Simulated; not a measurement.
# W2Ag2O8, PBEsol: a self-consistent calculation at fixed positions

Program: an electronic-structure code (development build), plane waves with its own PAW datasets. The cell is disordered. It was generated, and needn't be a real material.

## Input

Lengths are in Å, energies in eV and positions fractional. Keys for the starting density, mixing and convergence are left out.

```yaml
crystal:
  lattice:
    - [5.353154, 0.143635, 0.196199]
    - [0.980992, 4.727286, 0.030319]
    - [-0.64898, 0.471725, 6.447046]
  atoms:
    - { symbol: W, position: [0.418725, 0.797866, 0.933253] }
    - { symbol: W, position: [0.869842, 0.05221, 0.092793] }
    - { symbol: Ag, position: [0.102953, 0.397889, 0.791174] }
    - { symbol: Ag, position: [0.00095, 0.942193, 0.551703] }
    - { symbol: O, position: [0.488938, 0.730589, 0.352349] }
    - { symbol: O, position: [0.410148, 0.057043, 0.497808] }
    - { symbol: O, position: [0.100918, 0.509739, 0.352869] }
    - { symbol: O, position: [0.655809, 0.504799, 0.664909] }
    - { symbol: O, position: [0.494994, 0.401716, 0.217021] }
    - { symbol: O, position: [0.778412, 0.56912, 0.206007] }
    - { symbol: O, position: [0.299264, 0.131927, 0.217894] }
    - { symbol: O, position: [0.615323, 0.134784, 0.719566] }
kpoints:
  mp_grid: { grid: [4, 4, 3], shift: [0.0, 0.0, 0.0] }
magnetization:
  spin_polarized: false
scf:
  occupations: { method: cold, width: 0.0289 }
  lower_state_search: "off"
hamiltonian:
  pseudopotentials: { kind: paw }
  xc: pbesol
basis:
  ecutwfc: 420
```

## Result

- Free energy: -40007.6757 eV per cell, -3333.9730 eV per atom (its zero depends on the PAW datasets)
- Energy extrapolated to zero smearing: -40007.6757 eV per cell
- Valence electrons: 114
- k-points at the start of the run: 26
- Spin: not polarised

Electrons near each atom are the smooth valence density's integral over a sphere (radii in Å: W 1.40, Ag 1.40, O 0.95). The spheres may overlap, only waves up to 11 Å⁻¹ are summed, and the values aren't ionic charges.

| Atom | Electrons |
|---|---|
| W 1 | 11.72 |
| W 2 | 11.67 |
| Ag 3 | 17.89 |
| Ag 4 | 17.85 |
| O 5 | 5.23 |
| O 6 | 5.26 |
| O 7 | 5.24 |
| O 8 | 5.27 |
| O 9 | 5.32 |
| O 10 | 5.32 |
| O 11 | 5.30 |
| O 12 | 5.30 |

Long-wave Fourier components of the smooth valence density, as its integral over the cell times exp(-iG·r), in electrons:

| h k l | d, Å | Re | Im |
|---|---|---|---|
| 0 0 1 | 6.467 | -3.71 | 5.45 |
| 1 0 0 | 5.200 | 8.80 | -5.82 |
| 0 1 0 | 4.687 | 6.59 | -2.07 |
| 1 0 -1 | 4.214 | -12.3 | -8.25 |
| 1 1 0 | 3.974 | 0.67 | -4.43 |
| 0 1 1 | 3.934 | -1.99 | -5.55 |
| 1 0 1 | 3.909 | -2.66 | 11.0 |
| 0 1 -1 | 3.669 | -11.7 | -1.00 |
| 1 1 1 | 3.391 | -5.49 | -11.3 |
| 1 1 -1 | 3.381 | -2.69 | -1.48 |
| 0 0 2 | 3.233 | -8.82 | -5.49 |
| 1 -1 0 | 3.136 | 5.21 | 8.41 |
| 1 -1 -1 | 2.933 | 1.10 | 24.9 |
| 1 0 -2 | 2.846 | -13.7 | 7.57 |

This state isn't known to be the ground state.
